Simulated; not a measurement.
# Ge8Sm4Li4, r2SCAN: a self-consistent calculation at fixed positions

Program: an electronic-structure code (development build), plane waves with its own PAW datasets. The cell is strained, with displaced atoms. It was generated, and needn't be a real material.

## Input

Lengths are in Å, energies in eV and positions fractional. Keys for the starting density, mixing and convergence are left out.

```yaml
crystal:
  lattice:
    - [7.864341, 0.028784, -0.044254]
    - [0.014464, 3.965115, 0.09083]
    - [-0.059989, 0.245022, 10.725646]
  atoms:
    - { symbol: Ge, position: [0.224307, 0.313789, 0.089988] }
    - { symbol: Ge, position: [0.262795, 0.729475, 0.568918] }
    - { symbol: Ge, position: [0.710411, 0.176099, 0.442958] }
    - { symbol: Ge, position: [0.781407, 0.781382, 0.905514] }
    - { symbol: Ge, position: [0.15748, 0.285342, 0.69636] }
    - { symbol: Ge, position: [0.377406, 0.786274, 0.199493] }
    - { symbol: Ge, position: [0.6605, 0.303595, 0.836341] }
    - { symbol: Ge, position: [0.864528, 0.718396, 0.33791] }
    - { symbol: Sm, position: [0.119622, 0.251252, 0.357342] }
    - { symbol: Sm, position: [0.361198, 0.750895, 0.820437] }
    - { symbol: Sm, position: [0.619782, 0.228043, 0.149271] }
    - { symbol: Sm, position: [0.850901, 0.751103, 0.63707] }
    - { symbol: Li, position: [0.499508, 0.250768, 0.590962] }
    - { symbol: Li, position: [0.067967, 0.675533, 0.102661] }
    - { symbol: Li, position: [0.997161, 0.248966, 0.893488] }
    - { symbol: Li, position: [0.49868, 0.702188, 0.402062] }
kpoints:
  mp_grid: { grid: [3, 5, 2], shift: [0.0, 0.0, 0.0] }
magnetization:
  spin_polarized: false
scf:
  occupations: { method: fermi_dirac }
  lower_state_search: standard
hamiltonian:
  pseudopotentials: { kind: paw }
  xc: r2scan
basis:
  ecutwfc: 500
```

## Result

- Free energy: -68263.4419 eV per cell, -4266.4651 eV per atom (its zero depends on the PAW datasets)
- Energy extrapolated to zero smearing: -68263.1480 eV per cell
- Valence electrons: 188
- k-points at the start of the run: 16
- Spin: not polarised

Electrons near each atom are the smooth valence density's integral over a sphere (radii in Å: Ge 1.40, Sm 1.40, Li 1.40). The spheres may overlap, only waves up to 11 Å⁻¹ are summed, and the values aren't ionic charges.

| Atom | Electrons |
|---|---|
| Ge 1 | 13.15 |
| Ge 2 | 13.11 |
| Ge 3 | 13.12 |
| Ge 4 | 13.21 |
| Ge 5 | 13.17 |
| Ge 6 | 13.16 |
| Ge 7 | 13.24 |
| Ge 8 | 13.08 |
| Sm 9 | 13.73 |
| Sm 10 | 13.70 |
| Sm 11 | 13.72 |
| Sm 12 | 13.70 |
| Li 13 | 2.87 |
| Li 14 | 3.38 |
| Li 15 | 2.85 |
| Li 16 | 2.96 |

Long-wave Fourier components of the smooth valence density, as its integral over the cell times exp(-iG·r), in electrons:

| h k l | d, Å | Re | Im |
|---|---|---|---|
| 0 0 1 | 10.717 | -6.77 | 2.31 |
| 1 0 0 | 7.864 | -1.13 | -0.15 |
| 1 0 -1 | 6.375 | -15.4 | -2.18 |
| 1 0 1 | 6.306 | -21.0 | 1.91 |
| 0 0 2 | 5.358 | -17.3 | 3.48 |
| 1 0 -2 | 4.452 | 37.8 | 3.80 |
| 1 0 2 | 4.405 | -30.1 | 14.8 |
| 0 1 0 | 3.962 | -4.57 | 1.92 |
| 2 0 0 | 3.932 | -47.3 | -2.98 |
| 0 1 1 | 3.773 | -14.0 | -11.2 |
| 2 0 -1 | 3.705 | 5.91 | 9.98 |
| 2 0 1 | 3.678 | -1.80 | -16.3 |
| 0 1 -1 | 3.662 | 6.13 | -1.58 |
| 0 0 3 | 3.572 | -13.6 | -3.92 |

This state isn't known to be the ground state.
